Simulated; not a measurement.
# TeCu2Na2O6, PBEsol: a self-consistent calculation at fixed positions

Program: an electronic-structure code (development build), plane waves with its own PAW datasets. The cell matches entry 4309206 of the Crystallography Open Database, at 1.000 times its volume per atom.

## Input

Lengths are in Å, energies in eV and positions fractional. Keys for the starting density, mixing and convergence are left out.

```yaml
crystal:
  lattice:
    - [2.852971, 4.337582, 0.0]
    - [2.852971, -4.337582, 0.0]
    - [2.390578, 0.0, -5.43558]
  atoms:
    - { symbol: Te, position: [0.0, 0.0, 0.0] }
    - { symbol: Cu, position: [0.66475, 0.33525, 0.0] }
    - { symbol: Cu, position: [0.33525, 0.66475, 0.0] }
    - { symbol: Na, position: [0.18392, 0.81608, 0.5] }
    - { symbol: Na, position: [0.81608, 0.18392, 0.5] }
    - { symbol: O, position: [0.3568, 0.0304, 0.7879] }
    - { symbol: O, position: [0.9696, 0.6432, 0.2121] }
    - { symbol: O, position: [0.6432, 0.9696, 0.2121] }
    - { symbol: O, position: [0.0304, 0.3568, 0.7879] }
    - { symbol: O, position: [0.7574, 0.7574, 0.836] }
    - { symbol: O, position: [0.2426, 0.2426, 0.164] }
kpoints:
  mp_grid: { grid: [4, 4, 4], shift: [0.0, 0.0, 0.5] }
magnetization:
  spin_polarized: false
scf:
  occupations: { method: cold, width: 0.072 }
  lower_state_search: "off"
hamiltonian:
  pseudopotentials: { kind: paw }
  xc: pbesol
basis:
  ecutwfc: 420
```

## Result

- Free energy: -26392.7464 eV per cell, -2399.3406 eV per atom (its zero depends on the PAW datasets)
- Energy extrapolated to zero smearing: -26392.7481 eV per cell
- Valence electrons: 108
- k-points at the start of the run: 20
- Spin: not polarised

Electrons near each atom are the smooth valence density's integral over a sphere (radii in Å: Te 1.40, Cu 1.40, Na 1.40, O 0.95). The spheres may overlap, only waves up to 11 Å⁻¹ are summed, and the values aren't ionic charges.

| Atom | Electrons |
|---|---|
| Te 1 | 15.31 |
| Cu 2 | 18.94 |
| Cu 3 | 18.94 |
| Na 4 | 8.45 |
| Na 5 | 8.45 |
| O 6 | 5.70 |
| O 7 | 5.70 |
| O 8 | 5.70 |
| O 9 | 5.70 |
| O 10 | 5.70 |
| O 11 | 5.70 |

Long-wave Fourier components of the smooth valence density, as its integral over the cell times exp(-iG·r), in electrons:

| h k l | d, Å | Re | Im |
|---|---|---|---|
| 0 0 1 | 5.436 | 42.4 | 0.00 |
| 0 1 0 | 4.475 | 5.43 | 0.00 |
| 1 0 0 | 4.475 | 5.43 | 0.00 |
| 1 -1 0 | 4.338 | -13.5 | 0.00 |
| 1 0 1 | 4.247 | -9.01 | 0.00 |
| 0 1 1 | 4.247 | -9.01 | 0.00 |
| 1 -1 1 | 3.390 | 7.66 | 0.00 |
| 1 -1 -1 | 3.390 | 7.66 | 0.00 |
| 0 1 -1 | 2.986 | -10.9 | 0.00 |
| 1 0 -1 | 2.986 | -10.9 | 0.00 |
| 1 1 1 | 2.843 | 26.5 | 0.00 |
| 0 1 2 | 2.788 | -7.08 | 0.00 |
| 1 0 2 | 2.788 | -7.08 | 0.00 |
| 0 0 2 | 2.718 | 30.0 | 0.00 |

This state isn't known to be the ground state.
